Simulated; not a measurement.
# Ni2Cl2O2, PBE0: a self-consistent calculation at fixed positions

Program: an electronic-structure code (development build), plane waves with its own PAW datasets. The cell is a known structure type with other elements put in, at an estimated volume. It was generated, and needn't be a real material.

## Input

Lengths are in Å, energies in eV and positions fractional. Keys for the starting density, mixing and convergence are left out.

```yaml
crystal:
  lattice:
    - [3.765154, 0.0, 0.0]
    - [0.0, 3.287039, 0.0]
    - [0.0, 0.0, 7.878933]
  atoms:
    - { symbol: Ni, position: [0.0, 0.5, 0.1148], spin: 2.0 }
    - { symbol: Ni, position: [0.5, 0.0, 0.8852], spin: 2.0 }
    - { symbol: Cl, position: [0.0, 0.0, 0.3279], spin: 0.0 }
    - { symbol: Cl, position: [0.5, 0.5, 0.6721], spin: 0.0 }
    - { symbol: O, position: [0.0, 0.0, 0.9542], spin: 0.0 }
    - { symbol: O, position: [0.5, 0.5, 0.0458], spin: 0.0 }
kpoints:
  mp_grid: { grid: [5, 6, 3], shift: [0, 0, 0] }
magnetization:
  spin_polarized: true
scf:
  occupations: { method: gaussian, width: 0.0448 }
hamiltonian:
  pseudopotentials: { kind: paw }
  xc: pbe0
basis:
  ecutwfc: 420
```

## Result

- Free energy: -14970.2443 eV per cell, -2495.0407 eV per atom (its zero depends on the PAW datasets)
- Energy extrapolated to zero smearing: -14970.2443 eV per cell
- Valence electrons: 62
- k-points at the start of the run: 24
- Spin: collinear
- Total spin moment of the cell: about 2.0 μB

Electrons near each atom are the smooth valence density's integral over a sphere (radii in Å: Ni 1.38, Cl 1.28, O 0.95). The spheres may overlap, only waves up to 11 Å⁻¹ are summed, and the values aren't ionic charges. The spin moments are the program's own, from other spheres that don't overlap.

| Atom | Electrons | Spin moment, μB |
|---|---|---|
| Ni 1 | 17.74 | 1.30 |
| Ni 2 | 17.74 | 1.30 |
| Cl 3 | 6.17 | -0.07 |
| Cl 4 | 6.17 | -0.07 |
| O 5 | 5.62 | -0.27 |
| O 6 | 5.62 | -0.27 |

Long-wave Fourier components of the smooth valence density, as its integral over the cell times exp(-iG·r), in electrons:

| h k l | d, Å | Re | Im |
|---|---|---|---|
| 0 0 1 | 7.879 | 30.6 | 0.00 |
| 0 0 2 | 3.939 | 6.95 | 0.00 |
| 1 0 1 | 3.397 | 0.00 | -23.0 |
| 1 0 -1 | 3.397 | 0.00 | 23.0 |
| 0 1 1 | 3.034 | 0.00 | 14.0 |
| 0 1 -1 | 3.034 | 0.00 | -14.0 |
| 1 0 2 | 2.722 | 0.00 | -16.0 |
| 1 0 -2 | 2.722 | 0.00 | 16.0 |
| 0 0 3 | 2.626 | -3.21 | 0.00 |
| 0 1 2 | 2.524 | 0.00 | 32.8 |
| 0 1 -2 | 2.524 | 0.00 | -32.8 |
| 1 1 0 | 2.476 | -11.6 | 0.00 |
| 1 -1 0 | 2.476 | -11.6 | 0.00 |
| 1 1 1 | 2.362 | -12.7 | 0.00 |

This state isn't known to be the ground state.
